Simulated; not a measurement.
# HoSe3, r2SCAN: a self-consistent calculation at fixed positions

Program: an electronic-structure code (development build), plane waves with its own PAW datasets. The cell is a known structure type with other elements put in, at an estimated volume. It was generated, and needn't be a real material.

## Input

Lengths are in Å, energies in eV and positions fractional. Keys for the starting density, mixing and convergence are left out.

```yaml
crystal:
  lattice:
    - [4.61037102, 0.0, 0.0]
    - [0.0, 4.61037102, 0.0]
    - [0.0, 0.0, 4.61037102]
  atoms:
    - { symbol: Ho, position: [0.0, 0.0, 0.0] }
    - { symbol: Se, position: [0.0, 0.5, 0.5] }
    - { symbol: Se, position: [0.5, 0.0, 0.5] }
    - { symbol: Se, position: [0.5, 0.5, 0.0] }
kpoints:
  mp_grid: { grid: [4, 4, 4], shift: [0.0, 0.0, 0.0] }
magnetization:
  spin_polarized: false
scf:
  occupations: { method: methfessel_paxton, width: 0.012 }
hamiltonian:
  pseudopotentials: { kind: paw }
  xc: r2scan
basis:
  ecutwfc: 500
```

## Result

- Free energy: -27764.9929 eV per cell, -6941.2482 eV per atom (its zero depends on the PAW datasets)
- Energy extrapolated to zero smearing: -27764.9925 eV per cell
- Valence electrons: 69
- k-points at the start of the run: 36 (the crystal's symmetry wasn't imposed)
- Spin: not polarised

Electrons near each atom are the smooth valence density's integral over a sphere (radii in Å: Ho 1.40, Se 1.40). The spheres may overlap, only waves up to 11 Å⁻¹ are summed, and the values aren't ionic charges.

| Atom | Electrons |
|---|---|
| Ho 1 | 18.70 |
| Se 2 | 14.79 |
| Se 3 | 14.79 |
| Se 4 | 14.79 |

Long-wave Fourier components of the smooth valence density, as its integral over the cell times exp(-iG·r), in electrons:

| h k l | d, Å | Re | Im |
|---|---|---|---|
| 0 0 1 | 4.610 | 3.44 | 0.00 |
| 0 1 0 | 4.610 | 3.44 | 0.00 |
| 1 0 0 | 4.610 | 3.44 | 0.00 |
| 0 1 1 | 3.260 | 2.75 | 0.00 |
| 0 1 -1 | 3.260 | 2.75 | 0.00 |
| 1 0 1 | 3.260 | 2.75 | 0.00 |
| 1 0 -1 | 3.260 | 2.75 | 0.00 |
| 1 1 0 | 3.260 | 2.75 | 0.00 |
| 1 -1 0 | 3.260 | 2.75 | 0.00 |
| 1 1 1 | 2.662 | 42.4 | 0.00 |
| 1 1 -1 | 2.662 | 42.4 | 0.00 |
| 1 -1 1 | 2.662 | 42.4 | 0.00 |
| 1 -1 -1 | 2.662 | 42.4 | 0.00 |
| 0 0 2 | 2.305 | 37.5 | 0.00 |

This state isn't known to be the ground state.
